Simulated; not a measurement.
# Bi2PrBrO4, PBE: a self-consistent calculation at fixed positions

Program: an electronic-structure code (development build), plane waves with its own PAW datasets. The cell matches entry 1526509 of the Crystallography Open Database, at 0.985 times its volume per atom.

## Input

Lengths are in Å, energies in eV and positions fractional. Keys for the starting density, mixing and convergence are left out.

```yaml
crystal:
  lattice:
    - [3.917615, 0.0, 0.0]
    - [0.0, 3.917615, 0.0]
    - [0.0, 0.0, 9.184383]
  atoms:
    - { symbol: Bi, position: [0.5, 0.5, 0.7234] }
    - { symbol: Bi, position: [0.5, 0.5, 0.2766] }
    - { symbol: Pr, position: [0.0, 0.0, 0.0] }
    - { symbol: Br, position: [0.0, 0.0, 0.5] }
    - { symbol: O, position: [0.5, 0.0, 0.84] }
    - { symbol: O, position: [0.0, 0.5, 0.84] }
    - { symbol: O, position: [0.5, 0.0, 0.16] }
    - { symbol: O, position: [0.0, 0.5, 0.16] }
kpoints:
  mp_grid: { grid: [5, 5, 2], shift: [0.0, 0.0, 0.5] }
magnetization:
  spin_polarized: false
scf:
  occupations: { method: fermi_dirac }
  lower_state_search: "off"
hamiltonian:
  pseudopotentials: { kind: paw }
  xc: pbe
basis:
  ecutwfc: 420
```

## Result

- Free energy: -36785.4097 eV per cell, -4598.1762 eV per atom (its zero depends on the PAW datasets)
- Energy extrapolated to zero smearing: -36785.1649 eV per cell
- Valence electrons: 74
- k-points at the start of the run: 6
- Spin: not polarised

Electrons near each atom are the smooth valence density's integral over a sphere (radii in Å: Bi 1.40, Pr 1.40, Br 1.40, O 0.95). The spheres may overlap, only waves up to 11 Å⁻¹ are summed, and the values aren't ionic charges.

| Atom | Electrons |
|---|---|
| Bi 1 | 12.74 |
| Bi 2 | 12.74 |
| Pr 3 | 10.44 |
| Br 4 | 6.07 |
| O 5 | 5.69 |
| O 6 | 5.69 |
| O 7 | 5.69 |
| O 8 | 5.69 |

Long-wave Fourier components of the smooth valence density, as its integral over the cell times exp(-iG·r), in electrons:

| h k l | d, Å | Re | Im |
|---|---|---|---|
| 0 0 1 | 9.184 | 13.2 | 0.00 |
| 0 0 2 | 4.592 | -16.2 | 0.00 |
| 0 1 0 | 3.918 | -7.75 | 0.00 |
| 1 0 0 | 3.918 | -7.75 | 0.00 |
| 0 1 1 | 3.603 | 6.43 | 0.00 |
| 0 1 -1 | 3.603 | 6.43 | 0.00 |
| 1 0 1 | 3.603 | 6.43 | 0.00 |
| 1 0 -1 | 3.603 | 6.43 | 0.00 |
| 0 0 3 | 3.062 | -7.68 | 0.00 |
| 0 1 2 | 2.980 | 23.1 | 0.00 |
| 0 1 -2 | 2.980 | 23.1 | 0.00 |
| 1 0 2 | 2.980 | 23.1 | 0.00 |
| 1 0 -2 | 2.980 | 23.1 | 0.00 |
| 1 1 0 | 2.770 | 4.66 | 0.00 |

This state isn't known to be the ground state.
